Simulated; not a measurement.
# Pd4As8, r2SCAN: a self-consistent calculation at fixed positions

Program: an electronic-structure code (development build), plane waves with its own PAW datasets. The cell is strained, with displaced atoms. It was generated, and needn't be a real material.

## Input

Lengths are in Å, energies in eV and positions fractional. Keys for the starting density, mixing and convergence are left out.

```yaml
crystal:
  lattice:
    - [6.092426, 0.227815, -0.000706]
    - [0.227815, 5.952977, 0.063397]
    - [-0.000706, 0.063397, 6.034948]
  atoms:
    - { symbol: Pd, position: [0.005255, 0.984771, 0.011786] }
    - { symbol: Pd, position: [0.479903, 0.003596, 0.524447] }
    - { symbol: Pd, position: [0.500165, 0.498271, 0.988407] }
    - { symbol: Pd, position: [0.018947, 0.493748, 0.523979] }
    - { symbol: As, position: [0.395694, 0.37467, 0.367324] }
    - { symbol: As, position: [0.105324, 0.590871, 0.870191] }
    - { symbol: As, position: [0.881554, 0.128381, 0.599296] }
    - { symbol: As, position: [0.628036, 0.871633, 0.133659] }
    - { symbol: As, position: [0.633944, 0.605125, 0.62163] }
    - { symbol: As, position: [0.881428, 0.386442, 0.128852] }
    - { symbol: As, position: [0.107916, 0.866487, 0.392446] }
    - { symbol: As, position: [0.404208, 0.107129, 0.858957] }
kpoints:
  mp_grid: { grid: [3, 3, 3], shift: [0.5, 0.5, 0.0] }
magnetization:
  spin_polarized: false
scf:
  occupations: { method: cold, width: 0.0154 }
  lower_state_search: "off"
hamiltonian:
  pseudopotentials: { kind: paw }
  xc: r2scan
basis:
  ecutwfc: 500
```

## Result

- Free energy: -66861.8329 eV per cell, -5571.8194 eV per atom (its zero depends on the PAW datasets)
- Energy extrapolated to zero smearing: -66861.8330 eV per cell
- Valence electrons: 192
- k-points at the start of the run: 14
- Spin: not polarised

Electrons near each atom are the smooth valence density's integral over a sphere (radii in Å: Pd 1.40, As 1.40). The spheres may overlap, only waves up to 11 Å⁻¹ are summed, and the values aren't ionic charges.

| Atom | Electrons |
|---|---|
| Pd 1 | 17.41 |
| Pd 2 | 17.73 |
| Pd 3 | 17.54 |
| Pd 4 | 17.76 |
| As 5 | 14.16 |
| As 6 | 14.33 |
| As 7 | 14.15 |
| As 8 | 14.05 |
| As 9 | 14.15 |
| As 10 | 14.11 |
| As 11 | 14.22 |
| As 12 | 14.33 |

Long-wave Fourier components of the smooth valence density, as the integral over the cell of the density times exp(-iG·r), in electrons:

| h k l | d, Å | Re | Im |
|---|---|---|---|
| 1 0 0 | 6.079 | 0.83 | 0.94 |
| 0 0 1 | 6.034 | -3.79 | 4.10 |
| 0 1 0 | 5.939 | -3.46 | -0.81 |
| 1 1 0 | 4.418 | -3.01 | 2.05 |
| 1 0 -1 | 4.286 | -3.92 | 5.08 |
| 1 0 1 | 4.279 | 0.87 | 0.50 |
| 0 1 1 | 4.278 | -0.87 | 0.43 |
| 0 1 -1 | 4.189 | -3.54 | 4.79 |
| 1 -1 0 | 4.096 | -2.08 | -4.29 |
| 1 1 1 | 3.590 | 16.3 | -5.91 |
| 1 1 -1 | 3.540 | 13.8 | 7.99 |
| 1 -1 -1 | 3.414 | 15.9 | 8.66 |
| 1 -1 1 | 3.365 | 20.0 | -6.13 |
| 2 0 0 | 3.040 | 57.3 | -1.09 |

This state isn't known to be the ground state.
